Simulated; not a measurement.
# C8Ho4, PBE: a self-consistent calculation at fixed positions

Program: an electronic-structure code (development build), plane waves with its own PAW datasets. The cell is disordered. It was generated, and needn't be a real material.

## Input

Lengths are in Å, energies in eV and positions fractional. Keys for the starting density, mixing and convergence are left out.

```yaml
crystal:
  lattice:
    - [5.172942, 0.248233, -0.835107]
    - [0.62257, 5.384039, -0.138754]
    - [0.85495, 0.134053, 6.399343]
  atoms:
    - { symbol: C, position: [0.208536, 0.672415, 0.844379] }
    - { symbol: C, position: [0.014149, 0.60035, 0.626788] }
    - { symbol: C, position: [0.922625, 0.141826, 0.848062] }
    - { symbol: C, position: [0.665832, 0.242957, 0.085384] }
    - { symbol: C, position: [0.335907, 0.949531, 0.31841] }
    - { symbol: C, position: [0.533775, 0.935166, 0.098646] }
    - { symbol: C, position: [0.002041, 0.278636, 0.60562] }
    - { symbol: C, position: [0.100903, 0.903623, 0.038415] }
    - { symbol: Ho, position: [0.093009, 0.393431, 0.130735] }
    - { symbol: Ho, position: [0.45039, 0.130971, 0.751029] }
    - { symbol: Ho, position: [0.871859, 0.955632, 0.378649] }
    - { symbol: Ho, position: [0.567794, 0.513632, 0.404219] }
kpoints:
  mp_grid: { grid: [4, 4, 3], shift: [0.5, 0.5, 0.5] }
magnetization:
  spin_polarized: false
scf:
  occupations: { method: fermi_dirac }
  lower_state_search: "off"
hamiltonian:
  pseudopotentials: { kind: paw }
  xc: pbe
basis:
  ecutwfc: 420
```

## Result

- Free energy: -47260.8328 eV per cell, -3938.4027 eV per atom (its zero depends on the PAW datasets)
- Energy extrapolated to zero smearing: -47259.6391 eV per cell
- Valence electrons: 116
- k-points at the start of the run: 24
- Spin: not polarised

Electrons near each atom are the smooth valence density's integral over a sphere (radii in Å: C 1.06, Ho 1.40). The spheres may overlap, only waves up to 11 Å⁻¹ are summed, and the values aren't ionic charges.

| Atom | Electrons |
|---|---|
| C 1 | 3.44 |
| C 2 | 3.50 |
| C 3 | 3.49 |
| C 4 | 3.48 |
| C 5 | 3.50 |
| C 6 | 3.49 |
| C 7 | 3.60 |
| C 8 | 3.41 |
| Ho 9 | 19.03 |
| Ho 10 | 19.00 |
| Ho 11 | 19.17 |
| Ho 12 | 19.04 |

Long-wave Fourier components of the smooth valence density, as the integral over the cell of the density times exp(-iG·r), in electrons:

| h k l | d, Å | Re | Im |
|---|---|---|---|
| 0 0 1 | 6.455 | -9.37 | -15.9 |
| 0 1 0 | 5.347 | 4.02 | -17.7 |
| 1 0 0 | 5.172 | 0.59 | 1.73 |
| 0 1 1 | 4.149 | 8.21 | 1.62 |
| 1 0 -1 | 4.093 | -1.00 | -3.71 |
| 0 1 -1 | 4.088 | -9.73 | -22.5 |
| 1 1 0 | 4.067 | -4.44 | 10.7 |
| 1 0 1 | 3.982 | 20.1 | -32.7 |
| 1 1 -1 | 3.458 | -13.5 | 11.2 |
| 1 -1 0 | 3.445 | 5.66 | 3.73 |
| 1 1 1 | 3.424 | -24.4 | -13.3 |
| 0 0 2 | 3.227 | -7.93 | 9.70 |
| 1 -1 -1 | 3.076 | -43.0 | 25.0 |
| 1 -1 1 | 3.004 | -3.56 | -10.5 |

This state isn't known to be the ground state. Spin polarisation was switched off, and a magnetic state may lie much lower.
